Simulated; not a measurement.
# CaAu2Ge2, PBE0: a self-consistent calculation at fixed positions

Program: an electronic-structure code (development build), plane waves with its own PAW datasets. The cell is strained, with displaced atoms. It was generated, and needn't be a real material.

## Input

Lengths are in Å, energies in eV and positions fractional. Keys for the starting density, mixing and convergence are left out.

```yaml
crystal:
  lattice:
    - [-0.004461, 4.398599, 0.07894]
    - [4.382695, -0.004461, -0.002328]
    - [2.191806, 2.105923, -5.15124]
  atoms:
    - { symbol: Ca, position: [0.004908, 0.009808, 0.993059] }
    - { symbol: Au, position: [0.760092, 0.272083, 0.49523] }
    - { symbol: Au, position: [0.26142, 0.742192, 0.504565] }
    - { symbol: Ge, position: [0.376273, 0.375434, 0.244275] }
    - { symbol: Ge, position: [0.624234, 0.638194, 0.757681] }
kpoints:
  mp_grid: { grid: [3, 3, 2], shift: [0, 0, 0] }
magnetization:
  spin_polarized: false
scf:
  occupations: { method: methfessel_paxton, width: 0.1498 }
hamiltonian:
  pseudopotentials: { kind: paw }
  xc: pbe0
basis:
  ecutwfc: 420
```

## Result

The hybrid ran on the mesh above. Its free energy and density were then corrected to a 5×5×4 mesh, by adding the change that a PBE run showed between the two meshes.

- Free energy: -36710.4062 eV per cell, -7342.0812 eV per atom (its zero depends on the PAW datasets)
- Valence electrons: 76
- k-points at the start of the run: 10
- Spin: not polarised

Electrons near each atom are the smooth valence density's integral over a sphere (radii in Å: Ca 1.40, Au 1.40, Ge 1.40). The spheres may overlap, only waves up to 11 Å⁻¹ are summed, and the values aren't ionic charges.

| Atom | Electrons |
|---|---|
| Ca 1 | 8.33 |
| Au 2 | 18.05 |
| Au 3 | 18.05 |
| Ge 4 | 13.13 |
| Ge 5 | 13.14 |

Long-wave Fourier components of the smooth valence density, as its integral over the cell times exp(-iG·r), in electrons:

| h k l | d, Å | Re | Im |
|---|---|---|---|
| 0 0 1 | 5.187 | -23.2 | 0.32 |
| 1 0 0 | 4.101 | -9.16 | -0.17 |
| 0 1 1 | 4.039 | -8.28 | 0.63 |
| 0 1 0 | 4.036 | -11.0 | 0.34 |
| 1 0 1 | 3.997 | -8.50 | 0.15 |
| 1 -1 0 | 3.107 | 1.27 | 1.54 |
| 1 1 1 | 3.101 | 1.30 | 1.43 |
| 1 0 -1 | 2.766 | 16.9 | -0.29 |
| 0 1 2 | 2.716 | 15.4 | -0.45 |
| 0 1 -1 | 2.713 | 20.4 | -1.12 |
| 1 -1 -1 | 2.696 | 27.8 | -0.49 |
| 1 1 0 | 2.691 | 25.3 | -2.80 |
| 1 0 2 | 2.672 | 15.3 | 0.21 |
| 1 -1 1 | 2.636 | 25.3 | -0.10 |

This state isn't known to be the ground state.
